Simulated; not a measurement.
# Cs2Ag6Se4, r2SCAN: a self-consistent calculation at fixed positions

Program: an electronic-structure code (development build), plane waves with its own PAW datasets. The cell is strained, with displaced atoms. It was generated, and needn't be a real material.

## Input

Lengths are in Å, energies in eV and positions fractional. Keys for the starting density, mixing and convergence are left out.

```yaml
crystal:
  lattice:
    - [-0.097824, 4.659409, -0.114428]
    - [8.421537, -2.514097, 0.032578]
    - [3.522793, 0.139342, -8.312829]
  atoms:
    - { symbol: Cs, position: [0.167027, 0.274599, 0.954341] }
    - { symbol: Cs, position: [0.880679, 0.714108, 0.046861] }
    - { symbol: Ag, position: [0.586625, 0.161607, 0.373091] }
    - { symbol: Ag, position: [0.421704, 0.813697, 0.640967] }
    - { symbol: Se, position: [0.602662, 0.008699, 0.766583] }
    - { symbol: Se, position: [0.483564, 0.955979, 0.244398] }
    - { symbol: Ag, position: [0.014297, 0.105805, 0.617845] }
    - { symbol: Ag, position: [0.90839, 0.915277, 0.384616] }
    - { symbol: Se, position: [0.180367, 0.377196, 0.339199] }
    - { symbol: Se, position: [0.764983, 0.613874, 0.660891] }
    - { symbol: Ag, position: [0.739035, 0.373138, 0.587675] }
    - { symbol: Ag, position: [0.285541, 0.60024, 0.429862] }
kpoints:
  mp_grid: { grid: [4, 3, 2], shift: [0.0, 0.5, 0.0] }
magnetization:
  spin_polarized: false
scf:
  occupations: { method: fermi_dirac, width: 0.0241 }
  lower_state_search: "off"
hamiltonian:
  pseudopotentials: { kind: paw }
  xc: r2scan
basis:
  ecutwfc: 500
```

## Result

- Free energy: -78911.4232 eV per cell, -6575.9519 eV per atom (its zero depends on the PAW datasets)
- Energy extrapolated to zero smearing: -78911.4232 eV per cell
- Valence electrons: 196
- k-points at the start of the run: 14
- Spin: not polarised

Electrons near each atom are the smooth valence density's integral over a sphere (radii in Å: Cs 1.40, Ag 1.40, Se 1.40). The spheres may overlap, only waves up to 11 Å⁻¹ are summed, and the values aren't ionic charges.

| Atom | Electrons |
|---|---|
| Cs 1 | 6.69 |
| Cs 2 | 6.68 |
| Ag 3 | 18.07 |
| Ag 4 | 18.14 |
| Se 5 | 15.69 |
| Se 6 | 15.19 |
| Ag 7 | 18.49 |
| Ag 8 | 18.10 |
| Se 9 | 15.17 |
| Se 10 | 15.12 |
| Ag 11 | 18.11 |
| Ag 12 | 18.16 |

Long-wave Fourier components of the smooth valence density, as the integral over the cell of the density times exp(-iG·r), in electrons:

| h k l | d, Å | Re | Im |
|---|---|---|---|
| 0 0 1 | 8.295 | -81.3 | 2.88 |
| 0 1 0 | 7.689 | 23.3 | -0.32 |
| 0 1 1 | 7.239 | -5.03 | 0.86 |
| 0 1 -1 | 4.778 | 9.59 | 4.95 |
| 1 -1 0 | 4.527 | -19.3 | 24.8 |
| 0 1 2 | 4.457 | -15.4 | 1.50 |
| 1 0 0 | 4.381 | -13.6 | 15.0 |
| 0 2 1 | 4.172 | 6.66 | -1.91 |
| 1 0 1 | 4.159 | -23.2 | -6.21 |
| 0 0 2 | 4.147 | -12.8 | 0.19 |
| 1 -1 -1 | 4.090 | 1.43 | -13.4 |
| 1 -1 1 | 3.867 | 14.4 | -9.98 |
| 0 2 0 | 3.845 | 15.2 | 1.46 |
| 1 0 -1 | 3.640 | 24.0 | -6.11 |

This state isn't known to be the ground state.
